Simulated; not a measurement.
# SeO2Er2, a composed functional: a self-consistent calculation at fixed positions

Program: an electronic-structure code (development build), plane waves with its own PAW datasets. The cell is a known structure type with other elements put in, at an estimated volume. It was generated, and needn't be a real material.

## Input

Lengths are in Å, energies in eV and positions fractional. Keys for the starting density, mixing and convergence are left out.

```yaml
crystal:
  lattice:
    - [1.922087, 3.32915, 0.0]
    - [-1.922087, 3.32915, 0.0]
    - [0.0, 0.0, 6.845102]
  atoms:
    - { symbol: Se, position: [0.0, 0.0, 0.0] }
    - { symbol: O, position: [0.3333, 0.3334, 0.62] }
    - { symbol: O, position: [0.6667, 0.6666, 0.38] }
    - { symbol: Er, position: [0.3333, 0.3334, 0.29] }
    - { symbol: Er, position: [0.6667, 0.6666, 0.71] }
kpoints:
  mp_grid: { grid: [5, 5, 3], shift: [0.0, 0.0, 0.0] }
magnetization:
  spin_polarized: false
scf:
  occupations: { method: fermi_dirac }
  lower_state_search: "off"
hamiltonian:
  pseudopotentials: { kind: paw }
  xc: { exchange: { rpw86: 0.81, rpbe: 0.19 }, correlation: lda }
basis:
  ecutwfc: 420
```

## Result

- Free energy: -31148.8366 eV per cell, -6229.7673 eV per atom (its zero depends on the PAW datasets)
- Energy extrapolated to zero smearing: -31148.3323 eV per cell
- Valence electrons: 72
- k-points at the start of the run: 24
- Spin: not polarised

Electrons near each atom are the smooth valence density's integral over a sphere (radii in Å: Se 1.40, O 0.95, Er 1.40). The spheres may overlap, only waves up to 11 Å⁻¹ are summed, and the values aren't ionic charges.

| Atom | Electrons |
|---|---|
| Se 1 | 15.18 |
| O 2 | 5.73 |
| O 3 | 5.73 |
| Er 4 | 20.04 |
| Er 5 | 20.04 |

Long-wave Fourier components of the smooth valence density, as its integral over the cell times exp(-iG·r), in electrons:

| h k l | d, Å | Re | Im |
|---|---|---|---|
| 0 0 1 | 6.845 | -3.48 | 0.00 |
| 0 0 2 | 3.423 | -15.0 | 0.00 |
| 0 1 0 | 3.329 | -8.71 | 0.00 |
| 1 0 0 | 3.329 | -8.68 | 0.00 |
| 1 1 0 | 3.329 | -8.68 | 0.00 |
| 0 1 1 | 2.994 | -0.91 | 0.00 |
| 0 1 -1 | 2.994 | 36.8 | 0.00 |
| 1 0 1 | 2.994 | -0.93 | 0.00 |
| 1 0 -1 | 2.994 | 36.8 | 0.00 |
| 1 1 1 | 2.994 | 36.8 | 0.00 |
| 1 1 -1 | 2.994 | -0.93 | 0.00 |
| 0 1 2 | 2.386 | 23.3 | 0.00 |
| 0 1 -2 | 2.386 | 16.1 | 0.00 |
| 1 0 2 | 2.386 | 23.3 | 0.00 |

This state isn't known to be the ground state.
